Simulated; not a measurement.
# K2Li2S2O8, r2SCAN: a self-consistent calculation at fixed positions

Program: an electronic-structure code (development build), plane waves with its own PAW datasets. The cell is a known structure type with other elements put in, then strained and with its atoms displaced. It was generated, and needn't be a real material.

## Input

Lengths are in Å, energies in eV and positions fractional. Keys for the starting density, mixing and convergence are left out.

```yaml
crystal:
  lattice:
    - [5.356776, -0.179915, 0.05442]
    - [-2.834199, 4.964441, -0.028017]
    - [0.069662, -0.001194, 7.103686]
  atoms:
    - { symbol: K, position: [0.996533, 0.996251, 0.99524] }
    - { symbol: Li, position: [0.003822, 0.00703, 0.508455] }
    - { symbol: Li, position: [0.668824, 0.338014, 0.689891] }
    - { symbol: K, position: [0.329351, 0.662232, 0.312822] }
    - { symbol: S, position: [0.664791, 0.33603, 0.232099] }
    - { symbol: S, position: [0.334182, 0.6785, 0.765352] }
    - { symbol: O, position: [0.665204, 0.334558, 0.019847] }
    - { symbol: O, position: [0.337716, 0.667086, 0.950019] }
    - { symbol: O, position: [0.179782, 0.806229, 0.711967] }
    - { symbol: O, position: [0.189566, 0.373422, 0.714772] }
    - { symbol: O, position: [0.636328, 0.821189, 0.710359] }
    - { symbol: O, position: [0.799281, 0.200898, 0.310046] }
    - { symbol: O, position: [0.809058, 0.60616, 0.311599] }
    - { symbol: O, position: [0.377237, 0.196371, 0.310634] }
kpoints:
  mp_grid: { grid: [4, 4, 3], shift: [0.0, 0.5, 0.5] }
magnetization:
  spin_polarized: false
scf:
  occupations: { method: gaussian, width: 0.1225 }
  lower_state_search: "off"
hamiltonian:
  pseudopotentials: { kind: paw }
  xc: r2scan
basis:
  ecutwfc: 500
```

## Result

- Free energy: -9859.6786 eV per cell, -704.2628 eV per atom (its zero depends on the PAW datasets)
- Energy extrapolated to zero smearing: -9859.6786 eV per cell
- Valence electrons: 84
- k-points at the start of the run: 24
- Spin: not polarised

Electrons near each atom are the smooth valence density's integral over a sphere (radii in Å: K 1.40, Li 1.40, S 1.32, O 0.95). The spheres may overlap, only waves up to 11 Å⁻¹ are summed, and the values aren't ionic charges.

| Atom | Electrons |
|---|---|
| K 1 | 7.85 |
| Li 2 | 2.56 |
| Li 3 | 2.21 |
| K 4 | 7.89 |
| S 5 | 10.95 |
| S 6 | 11.51 |
| O 7 | 5.91 |
| O 8 | 6.27 |
| O 9 | 6.06 |
| O 10 | 5.91 |
| O 11 | 6.07 |
| O 12 | 6.08 |
| O 13 | 6.07 |
| O 14 | 6.09 |

Long-wave Fourier components of the smooth valence density, as the integral over the cell of the density times exp(-iG·r), in electrons:

| h k l | d, Å | Re | Im |
|---|---|---|---|
| 0 0 1 | 7.103 | 3.14 | -2.70 |
| 0 1 0 | 4.867 | -5.29 | 3.43 |
| 1 -1 0 | 4.822 | -4.64 | 3.12 |
| 1 0 0 | 4.562 | -4.18 | -3.35 |
| 1 -1 1 | 4.023 | -12.4 | 2.03 |
| 0 1 1 | 4.016 | -12.5 | 2.80 |
| 0 1 -1 | 4.013 | 13.6 | -3.59 |
| 1 -1 -1 | 3.957 | 13.3 | -3.10 |
| 1 0 1 | 3.869 | 11.9 | 3.35 |
| 1 0 -1 | 3.809 | -11.7 | -1.78 |
| 0 0 2 | 3.551 | -18.5 | 8.16 |
| 1 -1 2 | 2.884 | 5.36 | -4.96 |
| 0 1 2 | 2.870 | 5.57 | -5.24 |
| 0 1 -2 | 2.868 | 8.76 | -0.02 |

This state isn't known to be the ground state.
